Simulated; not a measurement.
# S4ZnIn2, PBE with spin-orbit coupling: a self-consistent calculation at fixed positions

Program: an electronic-structure code (development build), plane waves with its own PAW datasets. The cell is strained, with displaced atoms. It was generated, and needn't be a real material.

## Input

Lengths are in Å, energies in eV and positions fractional. Keys for the starting density, mixing and convergence are left out.

```yaml
crystal:
  lattice:
    - [3.846987, -0.021332, -0.007531]
    - [-1.941968, 3.342886, 0.012515]
    - [-1.953815, 1.153823, 12.375815]
  atoms:
    - { symbol: S, position: [0.504997, 0.552879, 0.366689] }
    - { symbol: S, position: [0.321016, 0.712135, 0.86023] }
    - { symbol: S, position: [0.913685, 0.198833, 0.615118] }
    - { symbol: S, position: [0.038973, 0.956661, 0.11645] }
    - { symbol: Zn, position: [0.414338, 0.654703, 0.176075] }
    - { symbol: In, position: [0.210694, 0.805802, 0.484008] }
    - { symbol: In, position: [0.939524, 0.071929, 0.809967] }
kpoints:
  mp_grid: { grid: [5, 5, 2], shift: [0.5, 0.0, 0.0] }
magnetization:
  noncollinear: true
  spin_orbit: true
scf:
  occupations: { method: fermi_dirac }
hamiltonian:
  pseudopotentials: { kind: paw_fr }
  xc: pbe
basis:
  ecutwfc: 420
```

## Result

- Free energy: -18129.6013 eV per cell, -2589.9430 eV per atom (its zero depends on the PAW datasets)
- Energy extrapolated to zero smearing: -18129.5943 eV per cell
- Valence electrons: 62
- k-points at the start of the run: 26
- Spin: spinor wavefunctions, with every site's spin moment under 0.01 μB

Electrons near each atom are the smooth valence density's integral over a sphere (radii in Å: S 1.32, Zn 1.40, In 1.40). The spheres may overlap, only waves up to 11 Å⁻¹ are summed, and the values aren't ionic charges.

| Atom | Electrons |
|---|---|
| S 1 | 5.31 |
| S 2 | 5.65 |
| S 3 | 5.39 |
| S 4 | 5.37 |
| Zn 5 | 11.45 |
| In 6 | 11.36 |
| In 7 | 11.86 |

Long-wave Fourier components of the smooth valence density, as its integral over the cell times exp(-iG·r), in electrons:

| h k l | d, Å | Re | Im |
|---|---|---|---|
| 0 0 1 | 12.369 | -2.77 | -0.09 |
| 0 0 2 | 6.184 | -3.90 | 0.82 |
| 0 0 3 | 4.123 | -27.1 | -5.50 |
| 1 -1 -1 | 3.336 | 10.1 | 9.06 |
| 0 1 0 | 3.317 | 5.52 | 13.3 |
| 1 0 0 | 3.302 | 3.21 | -11.3 |
| 1 -1 0 | 3.291 | 1.82 | 14.5 |
| 0 1 1 | 3.283 | 12.1 | 9.61 |
| 1 0 -1 | 3.264 | 5.74 | -11.1 |
| 1 -1 -2 | 3.155 | -12.6 | -14.5 |
| 0 1 -1 | 3.131 | -10.6 | -12.3 |
| 1 0 1 | 3.122 | -7.86 | 17.2 |
| 0 0 4 | 3.092 | -5.50 | 0.69 |
| 0 1 2 | 3.046 | 2.20 | 6.81 |

This state isn't known to be the ground state.
